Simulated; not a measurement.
# Zn8Si8H4, PBE: a self-consistent calculation at fixed positions

Program: an electronic-structure code (development build), plane waves with its own PAW datasets. The cell is disordered. It was generated, and needn't be a real material.

## Input

Lengths are in Å, energies in eV and positions fractional. Keys for the starting density, mixing and convergence are left out.

```yaml
crystal:
  lattice:
    - [7.452693, -0.098455, 1.410766]
    - [-1.382405, 6.02821, -0.295123]
    - [0.559437, 0.502664, 6.984758]
  atoms:
    - { symbol: Zn, position: [0.768779, 0.241998, 0.710423] }
    - { symbol: Zn, position: [0.184278, 0.127957, 0.757175] }
    - { symbol: Zn, position: [0.878203, 0.103948, 0.067565] }
    - { symbol: Zn, position: [0.322134, 0.70958, 0.955031] }
    - { symbol: Zn, position: [0.792401, 0.498592, 0.022296] }
    - { symbol: Zn, position: [0.563953, 0.759849, 0.20323] }
    - { symbol: Zn, position: [0.440091, 0.898148, 0.573826] }
    - { symbol: Zn, position: [0.980378, 0.613646, 0.304589] }
    - { symbol: Si, position: [0.092521, 0.562077, 0.629174] }
    - { symbol: Si, position: [0.495619, 0.142195, 0.104578] }
    - { symbol: Si, position: [0.194647, 0.31185, 0.157033] }
    - { symbol: Si, position: [0.82958, 0.953249, 0.43292] }
    - { symbol: Si, position: [0.852967, 0.843175, 0.773363] }
    - { symbol: Si, position: [0.192252, 0.988232, 0.394814] }
    - { symbol: Si, position: [0.364657, 0.396007, 0.434154] }
    - { symbol: Si, position: [0.674559, 0.27027, 0.373697] }
    - { symbol: H, position: [0.269603, 0.633961, 0.261653] }
    - { symbol: H, position: [0.631011, 0.745263, 0.656037] }
    - { symbol: H, position: [0.581706, 0.925027, 0.798627] }
    - { symbol: H, position: [0.442468, 0.302567, 0.805182] }
kpoints:
  mp_grid: { grid: [3, 3, 3], shift: [0.0, 0.0, 0.0] }
magnetization:
  spin_polarized: false
scf:
  occupations: { method: fermi_dirac, width: 0.0122 }
  lower_state_search: "off"
hamiltonian:
  pseudopotentials: { kind: paw }
  xc: pbe
basis:
  ecutwfc: 420
```

## Result

- Free energy: -31691.4919 eV per cell, -1584.5746 eV per atom (its zero depends on the PAW datasets)
- Energy extrapolated to zero smearing: -31691.4905 eV per cell
- Valence electrons: 132
- k-points at the start of the run: 14
- Spin: not polarised

Electrons near each atom are the smooth valence density's integral over a sphere (radii in Å: Zn 1.40, Si 1.40, H 0.66). The spheres may overlap, only waves up to 11 Å⁻¹ are summed, and the values aren't ionic charges.

| Atom | Electrons |
|---|---|
| Zn 1 | 11.18 |
| Zn 2 | 11.15 |
| Zn 3 | 11.30 |
| Zn 4 | 11.01 |
| Zn 5 | 11.22 |
| Zn 6 | 11.19 |
| Zn 7 | 11.22 |
| Zn 8 | 11.21 |
| Si 9 | 3.01 |
| Si 10 | 3.12 |
| Si 11 | 3.15 |
| Si 12 | 3.23 |
| Si 13 | 3.15 |
| Si 14 | 3.25 |
| Si 15 | 3.26 |
| Si 16 | 3.26 |
| H 17 | 0.56 |
| H 18 | 0.56 |
| H 19 | 0.56 |
| H 20 | 0.51 |

Long-wave Fourier components of the smooth valence density, as its integral over the cell times exp(-iG·r), in electrons:

| h k l | d, Å | Re | Im |
|---|---|---|---|
| 1 0 0 | 7.086 | 1.47 | 8.75 |
| 0 0 1 | 6.762 | 11.1 | -1.53 |
| 0 1 0 | 5.994 | 6.75 | 5.58 |
| 1 0 1 | 5.729 | 14.1 | 7.06 |
| 1 -1 0 | 5.275 | -19.7 | 9.61 |
| 0 1 1 | 4.655 | 9.15 | 14.0 |
| 1 -1 1 | 4.470 | 7.20 | 4.36 |
| 1 0 -1 | 4.339 | -3.91 | 10.1 |
| 0 1 -1 | 4.333 | -26.8 | -14.2 |
| 1 1 0 | 4.098 | 2.64 | -22.7 |
| 1 -1 -1 | 3.905 | 2.31 | 10.2 |
| 1 1 1 | 3.877 | 23.6 | 2.39 |
| 2 0 1 | 3.561 | -15.7 | -12.5 |
| 2 0 0 | 3.543 | -8.72 | 17.4 |

This state isn't known to be the ground state.
